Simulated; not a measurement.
# O4Pr2Li2, PBE: a self-consistent calculation at fixed positions

Program: an electronic-structure code (development build), plane waves with its own PAW datasets. The cell is a known structure type with other elements put in, at an estimated volume. It was generated, and needn't be a real material.

## Input

Lengths are in Å, energies in eV and positions fractional. Keys for the starting density, mixing and convergence are left out.

```yaml
crystal:
  lattice:
    - [0.0, 4.50519536, 0.0]
    - [4.50519536, 0.0, 0.0]
    - [2.25259818, 2.25259818, -5.08406491]
  atoms:
    - { symbol: O, position: [0.219, 0.219, 0.562] }
    - { symbol: O, position: [0.969, 0.469, 0.062] }
    - { symbol: O, position: [0.531, 0.031, 0.938] }
    - { symbol: O, position: [0.781, 0.781, 0.438] }
    - { symbol: Pr, position: [0.0, 0.0, 0.0] }
    - { symbol: Pr, position: [0.75, 0.25, 0.5] }
    - { symbol: Li, position: [0.5, 0.5, 0.0] }
    - { symbol: Li, position: [0.25, 0.75, 0.5] }
kpoints:
  mp_grid: { grid: [5, 5, 4], shift: [0.0, 0.0, 0.0] }
magnetization:
  spin_polarized: true
scf:
  occupations: { method: fermi_dirac }
hamiltonian:
  pseudopotentials: { kind: paw }
  xc: pbe
basis:
  ecutwfc: 420
```

## Result

- Free energy: -16559.1684 eV per cell, -2069.8960 eV per atom (its zero depends on the PAW datasets)
- Energy extrapolated to zero smearing: -16559.0463 eV per cell
- Valence electrons: 56
- k-points at the start of the run: 33
- Spin: collinear
- Total spin moment of the cell: about 4.0 μB

Electrons near each atom are the smooth valence density's integral over a sphere (radii in Å: O 0.95, Pr 1.40, Li 1.40). The spheres may overlap, only waves up to 11 Å⁻¹ are summed, and the values aren't ionic charges. The spin moments are the program's own, from other spheres that don't overlap.

| Atom | Electrons | Spin moment, μB |
|---|---|---|
| O 1 | 5.73 | -0.03 |
| O 2 | 5.73 | -0.03 |
| O 3 | 5.73 | -0.03 |
| O 4 | 5.73 | -0.03 |
| Pr 5 | 10.87 | 1.77 |
| Pr 6 | 10.87 | 1.77 |
| Li 7 | 2.71 | 0.01 |
| Li 8 | 2.71 | 0.01 |

Long-wave Fourier components of the smooth valence density, as the integral over the cell of the density times exp(-iG·r), in electrons:

| h k l | d, Å | Re | Im |
|---|---|---|---|
| 0 1 0 | 4.119 | 8.01 | -8.01 |
| 1 0 0 | 4.119 | 8.01 | 8.01 |
| 0 1 1 | 4.119 | 8.01 | 8.01 |
| 1 0 1 | 4.119 | 8.01 | -8.01 |
| 0 1 2 | 2.708 | -1.56 | 1.56 |
| 0 1 -1 | 2.708 | -1.56 | -1.56 |
| 1 0 2 | 2.708 | -1.56 | -1.56 |
| 1 0 -1 | 2.708 | -1.56 | 1.56 |
| 1 1 0 | 2.700 | -2.43 | 0.00 |
| 1 1 2 | 2.700 | -2.43 | 0.00 |
| 1 -1 1 | 2.700 | -2.43 | 0.00 |
| 1 -1 -1 | 2.700 | -2.43 | 0.00 |
| 0 0 2 | 2.542 | 23.6 | 0.00 |
| 0 2 1 | 2.253 | 24.2 | 0.00 |

This state isn't known to be the ground state. An open f shell has many self-consistent states, and a run often ends in a higher one.
